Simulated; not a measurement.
# Si2Os2Ho, PBE: a self-consistent calculation at fixed positions

Program: an electronic-structure code (development build), plane waves with its own PAW datasets. The cell is strained, with displaced atoms. It was generated, and needn't be a real material.

## Input

Lengths are in Å, energies in eV and positions fractional. Keys for the starting density, mixing and convergence are left out.

```yaml
crystal:
  lattice:
    - [0.031039, 4.100259, -0.025188]
    - [4.192361, 0.031039, 0.020383]
    - [2.087814, 2.095165, -4.965015]
  atoms:
    - { symbol: Si, position: [0.39436, 0.388367, 0.231899] }
    - { symbol: Si, position: [0.607659, 0.621268, 0.753387] }
    - { symbol: Os, position: [0.764559, 0.245864, 0.500046], spin: 2.0 }
    - { symbol: Os, position: [0.25112, 0.762446, 0.497968], spin: 2.0 }
    - { symbol: Ho, position: [0.98507, 0.998553, 0.000733], spin: 4.0 }
kpoints:
  mp_grid: { grid: [5, 5, 4], shift: [0.0, 0.5, 0.5] }
magnetization:
  spin_polarized: true
scf:
  occupations: { method: gaussian, width: 0.1299 }
hamiltonian:
  pseudopotentials: { kind: paw }
  xc: pbe
basis:
  ecutwfc: 420
```

## Result

- Free energy: -35363.0830 eV per cell, -7072.6166 eV per atom (its zero depends on the PAW datasets)
- Energy extrapolated to zero smearing: -35363.0562 eV per cell
- Valence electrons: 61
- k-points at the start of the run: 50
- Spin: collinear
- Total spin moment of the cell: about 3.7 μB

Electrons near each atom are the smooth valence density's integral over a sphere (radii in Å: Si 1.40, Os 1.40, Ho 1.40). The spheres may overlap, only waves up to 11 Å⁻¹ are summed, and the values aren't ionic charges. The spin moments are the program's own, from other spheres that don't overlap.

| Atom | Electrons | Spin moment, μB |
|---|---|---|
| Si 1 | 3.96 | 0.00 |
| Si 2 | 4.05 | 0.00 |
| Os 3 | 15.02 | 0.02 |
| Os 4 | 15.03 | 0.02 |
| Ho 5 | 18.85 | 3.66 |

Long-wave Fourier components of the smooth valence density, as its integral over the cell times exp(-iG·r), in electrons:

| h k l | d, Å | Re | Im |
|---|---|---|---|
| 0 0 1 | 4.962 | -8.12 | -0.22 |
| 0 1 0 | 3.875 | 14.0 | 0.20 |
| 0 1 1 | 3.848 | 11.9 | 0.05 |
| 1 0 1 | 3.805 | 11.9 | 1.34 |
| 1 0 0 | 3.773 | 13.5 | 1.43 |
| 1 1 1 | 2.953 | -2.50 | 2.60 |
| 1 -1 0 | 2.909 | -2.39 | 1.59 |
| 0 1 -1 | 2.609 | 12.1 | 0.13 |
| 1 0 2 | 2.590 | 13.8 | 1.07 |
| 0 1 2 | 2.584 | 13.5 | 0.04 |
| 1 0 -1 | 2.559 | 12.0 | 1.17 |
| 1 1 2 | 2.540 | 26.6 | 0.16 |
| 1 1 0 | 2.536 | 26.8 | 0.07 |
| 1 -1 1 | 2.527 | 26.5 | 0.69 |

This state isn't known to be the ground state. An open f shell has many self-consistent states, and a run often ends in a higher one.
